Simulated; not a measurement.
# OsZnBa2O6, PBE +U with spin-orbit coupling: a self-consistent calculation at fixed positions

Program: an electronic-structure code (development build), plane waves with its own PAW datasets. The cell is a known structure type with other elements put in, at an estimated volume. It was generated, and needn't be a real material.

## Input

Lengths are in Å, energies in eV and positions fractional. Keys for the starting density, mixing and convergence are left out.

```yaml
crystal:
  lattice:
    - [0.0, 4.05860959, 4.05860959]
    - [4.05860959, 0.0, 4.05860959]
    - [4.05860959, 4.05860959, 0.0]
  atoms:
    - { symbol: Os, position: [0.0, 0.0, 0.0] }
    - { symbol: Zn, position: [0.5, 0.5, 0.5] }
    - { symbol: Ba, position: [0.25, 0.25, 0.25] }
    - { symbol: Ba, position: [0.75, 0.75, 0.75] }
    - { symbol: O, position: [0.761173187, 0.238826813, 0.238826813] }
    - { symbol: O, position: [0.238826813, 0.761173187, 0.761173187] }
    - { symbol: O, position: [0.238826813, 0.761173187, 0.238826813] }
    - { symbol: O, position: [0.761173187, 0.238826813, 0.761173187] }
    - { symbol: O, position: [0.238826813, 0.238826813, 0.761173187] }
    - { symbol: O, position: [0.761173187, 0.761173187, 0.238826813] }
kpoints:
  mp_grid: { grid: [4, 4, 4], shift: [0.0, 0.0, 0.0] }
magnetization:
  noncollinear: true
  spin_orbit: true
scf:
  occupations: { method: gaussian, width: 0.0103 }
hamiltonian:
  pseudopotentials: { kind: paw_fr }
  xc: pbe
  hubbard:
    projectors: all-electron-ortho-atomic
    sites: [{ species: Os, l: d, u: 2.41, j: 0.38 }]
basis:
  ecutwfc: 420
```

## Result

- Free energy: -30048.1724 eV per cell, -3004.8172 eV per atom (its zero depends on the PAW datasets)
- Energy extrapolated to zero smearing: -30048.1723 eV per cell
- Valence electrons: 84
- k-points at the start of the run: 8
- Spin: spinor wavefunctions, with every site's spin moment under 0.01 μB

Electrons near each atom are the smooth valence density's integral over a sphere (radii in Å: Os 1.40, Zn 1.40, Ba 1.40, O 0.95). The spheres may overlap, only waves up to 11 Å⁻¹ are summed, and the values aren't ionic charges.

| Atom | Electrons |
|---|---|
| Os 1 | 15.71 |
| Zn 2 | 11.41 |
| Ba 3 | 7.42 |
| Ba 4 | 7.42 |
| O 5 | 5.70 |
| O 6 | 5.70 |
| O 7 | 5.70 |
| O 8 | 5.70 |
| O 9 | 5.70 |
| O 10 | 5.70 |

Eigenvalues of the Hubbard occupation matrices (spin and orbital together):

- Os 1 5d: 0.45 0.45 0.45 0.45 0.46 0.46 0.77 0.77 0.77 0.77

Long-wave Fourier components of the smooth valence density, as its integral over the cell times exp(-iG·r), in electrons:

| h k l | d, Å | Re | Im |
|---|---|---|---|
| 0 0 1 | 4.686 | 4.37 | 0.00 |
| 0 1 0 | 4.686 | 4.37 | 0.00 |
| 1 0 0 | 4.686 | 4.37 | 0.00 |
| 1 1 1 | 4.686 | 4.37 | 0.00 |
| 0 1 1 | 4.059 | 20.5 | 0.00 |
| 1 0 1 | 4.059 | 20.5 | 0.00 |
| 1 1 0 | 4.059 | 20.5 | 0.00 |
| 0 1 -1 | 2.870 | 14.3 | 0.00 |
| 1 0 -1 | 2.870 | 14.3 | 0.00 |
| 1 1 2 | 2.870 | 14.3 | 0.00 |
| 1 -1 0 | 2.870 | 14.3 | 0.00 |
| 1 2 1 | 2.870 | 14.3 | 0.00 |
| 2 1 1 | 2.870 | 14.3 | 0.00 |
| 0 1 2 | 2.447 | -1.01 | 0.00 |

A later search on this cell and these settings reached a state 27 meV per atom lower, so the state above isn't the ground state.
